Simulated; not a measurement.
# Co2Pr2Al, a composed functional: a self-consistent calculation at fixed positions

Program: an electronic-structure code (development build), plane waves with its own PAW datasets. The cell is disordered. It was generated, and needn't be a real material.

## Input

Lengths are in Å, energies in eV and positions fractional. Keys for the starting density, mixing and convergence are left out.

```yaml
crystal:
  lattice:
    - [5.00559, 0.664499, 0.89172]
    - [-0.334298, 5.226313, -0.005712]
    - [-0.392762, -0.607706, 4.049655]
  atoms:
    - { symbol: Co, position: [0.467551, 0.667192, 0.238215] }
    - { symbol: Co, position: [0.833542, 0.80513, 0.951905] }
    - { symbol: Pr, position: [0.130133, 0.25412, 0.139809] }
    - { symbol: Pr, position: [0.635975, 0.215596, 0.634162] }
    - { symbol: Al, position: [0.251725, 0.633953, 0.743869] }
kpoints:
  mp_grid: { grid: [4, 4, 5], shift: [0.0, 0.0, 0.5] }
magnetization:
  spin_polarized: false
scf:
  occupations: { method: fermi_dirac }
  lower_state_search: "off"
hamiltonian:
  pseudopotentials: { kind: paw }
  xc: { exchange: { rpw86: 0.89, slater: 0.11 }, correlation: pbesol }
basis:
  ecutwfc: 420
```

## Result

- Free energy: -24772.7594 eV per cell, -4954.5519 eV per atom (its zero depends on the PAW datasets)
- Energy extrapolated to zero smearing: -24772.3569 eV per cell
- Valence electrons: 63
- k-points at the start of the run: 42
- Spin: not polarised

Electrons near each atom are the smooth valence density's integral over a sphere (radii in Å: Co 1.39, Pr 1.40, Al 1.40). The spheres may overlap, only waves up to 11 Å⁻¹ are summed, and the values aren't ionic charges.

| Atom | Electrons |
|---|---|
| Co 1 | 16.64 |
| Co 2 | 16.50 |
| Pr 3 | 10.56 |
| Pr 4 | 10.55 |
| Al 5 | 2.44 |

Long-wave Fourier components of the smooth valence density, as the integral over the cell of the density times exp(-iG·r), in electrons:

| h k l | d, Å | Re | Im |
|---|---|---|---|
| 0 1 0 | 5.169 | -1.89 | 10.3 |
| 1 0 0 | 5.104 | -7.03 | 8.50 |
| 0 0 1 | 4.062 | 14.5 | -8.92 |
| 1 1 0 | 3.778 | 0.05 | 2.14 |
| 1 -1 0 | 3.501 | 15.9 | 12.7 |
| 0 1 -1 | 3.450 | -4.15 | 4.34 |
| 1 0 1 | 3.291 | -1.52 | 13.1 |
| 1 0 -1 | 3.076 | 22.0 | -3.72 |
| 0 1 1 | 2.988 | 9.57 | 20.3 |
| 1 -1 1 | 2.869 | 33.9 | -3.95 |
| 1 1 -1 | 2.847 | 6.54 | 8.37 |
| 1 1 1 | 2.692 | -27.8 | -1.66 |
| 0 2 0 | 2.584 | -23.0 | -4.33 |
| 2 0 0 | 2.552 | 3.77 | 6.07 |

This state isn't known to be the ground state. Spin polarisation was switched off, and a magnetic state may lie much lower.
